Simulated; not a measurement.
# NiO2Hf, HSE06: a self-consistent calculation at fixed positions

Program: an electronic-structure code (development build), plane waves with its own PAW datasets. The cell is a known structure type with other elements put in, then strained and with its atoms displaced. It was generated, and needn't be a real material.

## Input

Lengths are in Å, energies in eV and positions fractional. Keys for the starting density, mixing and convergence are left out.

```yaml
crystal:
  lattice:
    - [3.147134, -0.000183, -0.00033]
    - [-1.573725, 2.723592, 0.000319]
    - [-0.000527, -1.815322, 6.032472]
  atoms:
    - { symbol: Ni, position: [0.016076, 0.919283, 0.028901], spin: 2.0 }
    - { symbol: O, position: [0.101946, 0.221197, 0.340025] }
    - { symbol: O, position: [0.954484, 0.776227, 0.67608] }
    - { symbol: Hf, position: [0.540398, 0.01431, 0.491227] }
kpoints:
  mp_grid: { grid: [7, 7, 3], shift: [0, 0, 0] }
magnetization:
  spin_polarized: true
scf:
  occupations: { method: fermi_dirac, width: 0.0259 }
hamiltonian:
  pseudopotentials: { kind: paw }
  xc: hse06
basis:
  ecutwfc: 420
```

## Result

- Free energy: -22696.6273 eV per cell, -5674.1568 eV per atom (its zero depends on the PAW datasets)
- Energy extrapolated to zero smearing: -22696.6264 eV per cell
- Valence electrons: 56
- k-points at the start of the run: 74
- Spin: collinear
- Total spin moment of the cell: about 0.4 μB

Electrons near each atom are the smooth valence density's integral over a sphere (radii in Å: Ni 1.38, O 0.95, Hf 1.40). The spheres may overlap, only waves up to 11 Å⁻¹ are summed, and the values aren't ionic charges. The spin moments are the program's own, from other spheres that don't overlap.

| Atom | Electrons | Spin moment, μB |
|---|---|---|
| Ni 1 | 17.43 | 0.79 |
| O 2 | 5.97 | -0.03 |
| O 3 | 5.82 | -0.02 |
| Hf 4 | 24.66 | 0.00 |

Long-wave Fourier components of the smooth valence density, as its integral over the cell times exp(-iG·r), in electrons:

| h k l | d, Å | Re | Im |
|---|---|---|---|
| 0 0 1 | 6.033 | -12.0 | -3.97 |
| 0 0 2 | 3.016 | 25.7 | -2.58 |
| 1 -1 0 | 2.695 | -0.48 | -5.61 |
| 1 0 0 | 2.694 | 4.59 | 1.40 |
| 0 1 -1 | 2.693 | 0.42 | 10.9 |
| 1 0 -1 | 2.609 | 27.1 | -3.70 |
| 1 -1 1 | 2.609 | 27.7 | -11.4 |
| 0 1 0 | 2.608 | 28.1 | 4.74 |
| 1 -1 -1 | 2.335 | 17.5 | -7.03 |
| 1 0 1 | 2.334 | 19.4 | -4.75 |
| 0 1 -2 | 2.333 | 14.8 | 5.44 |
| 1 0 -2 | 2.177 | -7.34 | 8.16 |
| 1 -1 2 | 2.177 | -13.6 | -6.70 |
| 0 1 1 | 2.176 | -9.08 | 4.32 |

This state isn't known to be the ground state.
